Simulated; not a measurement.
# ZrRb2Cl6, a composed functional: a self-consistent calculation at fixed positions

Program: an electronic-structure code (development build), plane waves with its own PAW datasets. The cell is strained, with displaced atoms. It was generated, and needn't be a real material.

## Input

Lengths are in Å, energies in eV and positions fractional. Keys for the starting density, mixing and convergence are left out.

```yaml
crystal:
  lattice:
    - [0.000463, 5.017111, 5.149279]
    - [5.138349, -0.022139, 5.171881]
    - [5.142694, 5.044057, -0.026483]
  atoms:
    - { symbol: Zr, position: [0.988569, 0.998754, 0.999645] }
    - { symbol: Rb, position: [0.256744, 0.260433, 0.242063] }
    - { symbol: Rb, position: [0.77645, 0.734415, 0.73223] }
    - { symbol: Cl, position: [0.768977, 0.251418, 0.243958] }
    - { symbol: Cl, position: [0.248027, 0.756645, 0.233498] }
    - { symbol: Cl, position: [0.24259, 0.759038, 0.755887] }
    - { symbol: Cl, position: [0.765893, 0.223852, 0.771462] }
    - { symbol: Cl, position: [0.253823, 0.227545, 0.766515] }
    - { symbol: Cl, position: [0.761526, 0.784595, 0.222493] }
kpoints:
  mp_grid: { grid: [3, 3, 3], shift: [0.0, 0.5, 0.0] }
magnetization:
  spin_polarized: false
scf:
  occupations: { method: fermi_dirac, width: 0.0173 }
  lower_state_search: "off"
hamiltonian:
  pseudopotentials: { kind: paw }
  xc: { exchange: r2scan, correlation: pbe }
basis:
  ecutwfc: 500
```

## Result

- Free energy: -17271.9320 eV per cell, -1919.1036 eV per atom (its zero depends on the PAW datasets)
- Energy extrapolated to zero smearing: -17271.9320 eV per cell
- Valence electrons: 72
- k-points at the start of the run: 14
- Spin: not polarised

Electrons near each atom are the smooth valence density's integral over a sphere (radii in Å: Zr 1.40, Rb 1.40, Cl 1.28). The spheres may overlap, only waves up to 11 Å⁻¹ are summed, and the values aren't ionic charges.

| Atom | Electrons |
|---|---|
| Zr 1 | 10.08 |
| Rb 2 | 7.45 |
| Rb 3 | 7.45 |
| Cl 4 | 6.26 |
| Cl 5 | 6.29 |
| Cl 6 | 6.28 |
| Cl 7 | 6.36 |
| Cl 8 | 6.27 |
| Cl 9 | 6.36 |

Long-wave Fourier components of the smooth valence density, as the integral over the cell of the density times exp(-iG·r), in electrons:

| h k l | d, Å | Re | Im |
|---|---|---|---|
| 0 0 1 | 5.932 | 12.5 | 0.02 |
| 0 1 0 | 5.925 | 11.9 | 0.01 |
| 1 1 1 | 5.891 | 11.5 | 0.56 |
| 1 0 0 | 5.890 | 12.2 | 0.35 |
| 1 1 0 | 5.174 | 7.31 | 2.25 |
| 0 1 1 | 5.140 | 7.10 | -0.33 |
| 1 0 1 | 5.042 | 7.08 | 1.06 |
| 1 0 -1 | 3.648 | 8.31 | -0.58 |
| 1 2 1 | 3.645 | 8.54 | 3.00 |
| 0 1 -1 | 3.628 | 9.05 | -0.97 |
| 1 1 2 | 3.601 | 8.34 | 1.93 |
| 1 -1 0 | 3.598 | 8.19 | 0.10 |
| 2 1 1 | 3.594 | 8.18 | 0.30 |
| 1 1 -1 | 3.120 | 5.52 | 0.80 |

This state isn't known to be the ground state.
